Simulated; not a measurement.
# Cr2Cl4, a composed functional: a self-consistent calculation at fixed positions

Program: an electronic-structure code (development build), plane waves with its own PAW datasets. The cell is strained, with displaced atoms. It was generated, and needn't be a real material.

## Input

Lengths are in Å, energies in eV and positions fractional. Keys for the starting density, mixing and convergence are left out.

```yaml
crystal:
  lattice:
    - [5.98455, -0.000875, 0.004444]
    - [-0.000971, 6.60691, -0.025289]
    - [0.002595, -0.013316, 3.504556]
  atoms:
    - { symbol: Cr, position: [0.984729, 0.009748, 0.998499], spin: 3.0 }
    - { symbol: Cr, position: [0.482678, 0.479823, 0.448909], spin: 3.0 }
    - { symbol: Cl, position: [0.298444, 0.372254, 0.00375], spin: 0.0 }
    - { symbol: Cl, position: [0.749049, 0.693419, 0.987875], spin: 0.0 }
    - { symbol: Cl, position: [0.787775, 0.116099, 0.486186], spin: 0.0 }
    - { symbol: Cl, position: [0.261544, 0.875657, 0.484072], spin: 0.0 }
kpoints:
  mp_grid: { grid: [3, 3, 5], shift: [0, 0, 0] }
magnetization:
  spin_polarized: true
scf:
  occupations: { method: fermi_dirac }
hamiltonian:
  pseudopotentials: { kind: paw }
  xc:
    exchange: pbe
    correlation: pbe
    exx: { coeff: 0.182, omega: 0.221 }
basis:
  ecutwfc: 420
```

## Result

- Free energy: -11079.7262 eV per cell, -1846.6210 eV per atom (its zero depends on the PAW datasets)
- Energy extrapolated to zero smearing: -11079.7261 eV per cell
- Valence electrons: 56
- k-points at the start of the run: 23
- Spin: collinear
- Total spin moment of the cell: about 8.0 μB

Electrons near each atom are the smooth valence density's integral over a sphere (radii in Å: Cr 1.40, Cl 1.28). The spheres may overlap, only waves up to 11 Å⁻¹ are summed, and the values aren't ionic charges. The spin moments are the program's own, from other spheres that don't overlap.

| Atom | Electrons | Spin moment, μB |
|---|---|---|
| Cr 1 | 13.20 | 3.22 |
| Cr 2 | 13.22 | 3.14 |
| Cl 3 | 6.46 | 0.02 |
| Cl 4 | 6.23 | -0.01 |
| Cl 5 | 6.40 | 0.02 |
| Cl 6 | 6.22 | -0.01 |

Long-wave Fourier components of the smooth valence density, as the integral over the cell of the density times exp(-iG·r), in electrons:

| h k l | d, Å | Re | Im |
|---|---|---|---|
| 0 1 0 | 6.607 | 2.63 | -0.65 |
| 1 0 0 | 5.984 | -0.80 | -0.02 |
| 1 -1 0 | 4.436 | 25.4 | 3.19 |
| 1 1 0 | 4.435 | 22.4 | 4.70 |
| 0 0 1 | 3.505 | 0.55 | -3.76 |
| 0 2 0 | 3.303 | 16.7 | 2.65 |
| 0 1 -1 | 3.106 | 9.95 | -1.32 |
| 0 1 1 | 3.086 | 8.61 | 3.80 |
| 1 0 1 | 3.026 | 15.7 | 5.16 |
| 1 0 -1 | 3.022 | 17.2 | -0.91 |
| 2 0 0 | 2.992 | 5.43 | 8.04 |
| 1 -2 0 | 2.892 | -11.8 | 3.30 |
| 1 2 0 | 2.892 | 12.6 | -7.74 |
| 1 -1 1 | 2.758 | 9.86 | -1.07 |

This state isn't known to be the ground state.
